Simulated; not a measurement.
# Sc2Mg4, r2SCAN: a self-consistent calculation at fixed positions

Program: an electronic-structure code (development build), plane waves with its own PAW datasets. The cell is a known structure type with other elements put in, at an estimated volume. It was generated, and needn't be a real material.

## Input

Lengths are in Å, energies in eV and positions fractional. Keys for the starting density, mixing and convergence are left out.

```yaml
crystal:
  lattice:
    - [0.0, 3.728608, 3.728608]
    - [3.728608, 0.0, 3.728608]
    - [3.728608, 3.728608, 0.0]
  atoms:
    - { symbol: Sc, position: [0.0, 0.0, 0.0] }
    - { symbol: Sc, position: [0.25, 0.25, 0.25] }
    - { symbol: Mg, position: [0.625, 0.625, 0.625] }
    - { symbol: Mg, position: [0.125, 0.625, 0.625] }
    - { symbol: Mg, position: [0.625, 0.625, 0.125] }
    - { symbol: Mg, position: [0.625, 0.125, 0.625] }
kpoints:
  mp_grid: { grid: [4, 4, 4], shift: [0.0, 0.0, 0.0] }
magnetization:
  spin_polarized: false
scf:
  occupations: { method: cold, width: 0.0354 }
  lower_state_search: "off"
hamiltonian:
  pseudopotentials: { kind: paw }
  xc: r2scan
basis:
  ecutwfc: 500
```

## Result

- Free energy: -11984.3975 eV per cell, -1997.3996 eV per atom (its zero depends on the PAW datasets)
- Energy extrapolated to zero smearing: -11984.3947 eV per cell
- Valence electrons: 62
- k-points at the start of the run: 8
- Spin: not polarised

Electrons near each atom are the smooth valence density's integral over a sphere (radii in Å: Sc 1.40, Mg 1.40). The spheres may overlap, only waves up to 11 Å⁻¹ are summed, and the values aren't ionic charges.

| Atom | Electrons |
|---|---|
| Sc 1 | 9.56 |
| Sc 2 | 9.56 |
| Mg 3 | 9.39 |
| Mg 4 | 9.39 |
| Mg 5 | 9.39 |
| Mg 6 | 9.39 |

Long-wave Fourier components of the smooth valence density, as its integral over the cell times exp(-iG·r), in electrons:

| h k l | d, Å | Re | Im |
|---|---|---|---|
| 0 0 1 | 4.305 | -3.56 | 3.56 |
| 0 1 0 | 4.305 | -3.56 | 3.56 |
| 1 0 0 | 4.305 | -3.56 | 3.56 |
| 1 1 1 | 4.305 | -3.56 | -3.56 |
| 0 1 -1 | 2.636 | 11.1 | 0.00 |
| 1 0 -1 | 2.636 | 11.1 | 0.00 |
| 1 1 2 | 2.636 | 11.1 | 0.00 |
| 1 2 1 | 2.636 | 11.1 | 0.00 |
| 1 -1 0 | 2.636 | 11.1 | 0.00 |
| 2 1 1 | 2.636 | 11.1 | 0.00 |
| 1 1 -1 | 2.248 | 13.4 | -13.4 |
| 1 2 0 | 2.248 | 13.4 | 13.4 |
| 2 1 0 | 2.248 | 13.4 | 13.4 |
| 2 2 1 | 2.248 | 13.4 | -13.4 |

This state isn't known to be the ground state.
